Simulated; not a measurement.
# MgN2Cr2, r2SCAN with spin-orbit coupling: a self-consistent calculation at fixed positions

Program: an electronic-structure code (development build), plane waves with its own PAW datasets. The cell is a known structure type with other elements put in, at an estimated volume. It was generated, and needn't be a real material.

## Input

Lengths are in Å, energies in eV and positions fractional. Keys for the starting density, mixing and convergence are left out.

```yaml
crystal:
  lattice:
    - [1.560312, 2.702535, 0.0]
    - [-1.560312, 2.702535, 0.0]
    - [0.0, 0.0, 5.372632]
  atoms:
    - { symbol: Mg, position: [0.0, 0.0, 0.0] }
    - { symbol: "N", position: [0.33333, 0.33334, 0.2759] }
    - { symbol: "N", position: [0.66667, 0.66666, 0.7241] }
    - { symbol: Cr, position: [0.33333, 0.33334, 0.622] }
    - { symbol: Cr, position: [0.66667, 0.66666, 0.378] }
kpoints:
  mp_grid: { grid: [7, 7, 4], shift: [0.0, 0.0, 0.5] }
magnetization:
  noncollinear: true
  spin_orbit: true
scf:
  occupations: { method: methfessel_paxton, width: 0.0591 }
hamiltonian:
  pseudopotentials: { kind: paw_fr }
  xc: r2scan
basis:
  ecutwfc: 500
```

## Result

- Free energy: -9459.8991 eV per cell, -1891.9798 eV per atom (its zero depends on the PAW datasets)
- Energy extrapolated to zero smearing: -9459.8988 eV per cell
- Valence electrons: 48
- k-points at the start of the run: 24
- Spin: spinor wavefunctions, with every site's spin moment under 0.01 μB

Electrons near each atom are the smooth valence density's integral over a sphere (radii in Å: Mg 1.40, N 1.02, Cr 1.40). The spheres may overlap, only waves up to 11 Å⁻¹ are summed, and the values aren't ionic charges.

| Atom | Electrons |
|---|---|
| Mg 1 | 9.38 |
| N 2 | 5.28 |
| N 3 | 5.28 |
| Cr 4 | 15.50 |
| Cr 5 | 15.50 |

Long-wave Fourier components of the smooth valence density, as its integral over the cell times exp(-iG·r), in electrons:

| h k l | d, Å | Re | Im |
|---|---|---|---|
| 0 0 1 | 5.373 | -10.3 | 0.00 |
| 0 1 0 | 2.703 | -5.24 | 0.00 |
| 1 0 0 | 2.703 | -5.24 | 0.00 |
| 1 1 0 | 2.703 | -5.24 | 0.00 |
| 0 0 2 | 2.686 | 1.57 | 0.00 |
| 1 1 1 | 2.414 | 7.70 | 0.00 |
| 1 1 -1 | 2.414 | 17.5 | 0.00 |
| 0 1 1 | 2.414 | 17.5 | 0.00 |
| 0 1 -1 | 2.414 | 7.70 | 0.00 |
| 1 0 1 | 2.414 | 17.5 | 0.00 |
| 1 0 -1 | 2.414 | 7.70 | 0.00 |
| 1 1 2 | 1.905 | 16.9 | 0.00 |
| 1 1 -2 | 1.905 | -2.58 | 0.00 |
| 0 1 2 | 1.905 | -2.58 | 0.00 |

A later search on this cell and these settings reached a state 8.9 meV per atom lower, so the state above isn't the ground state.
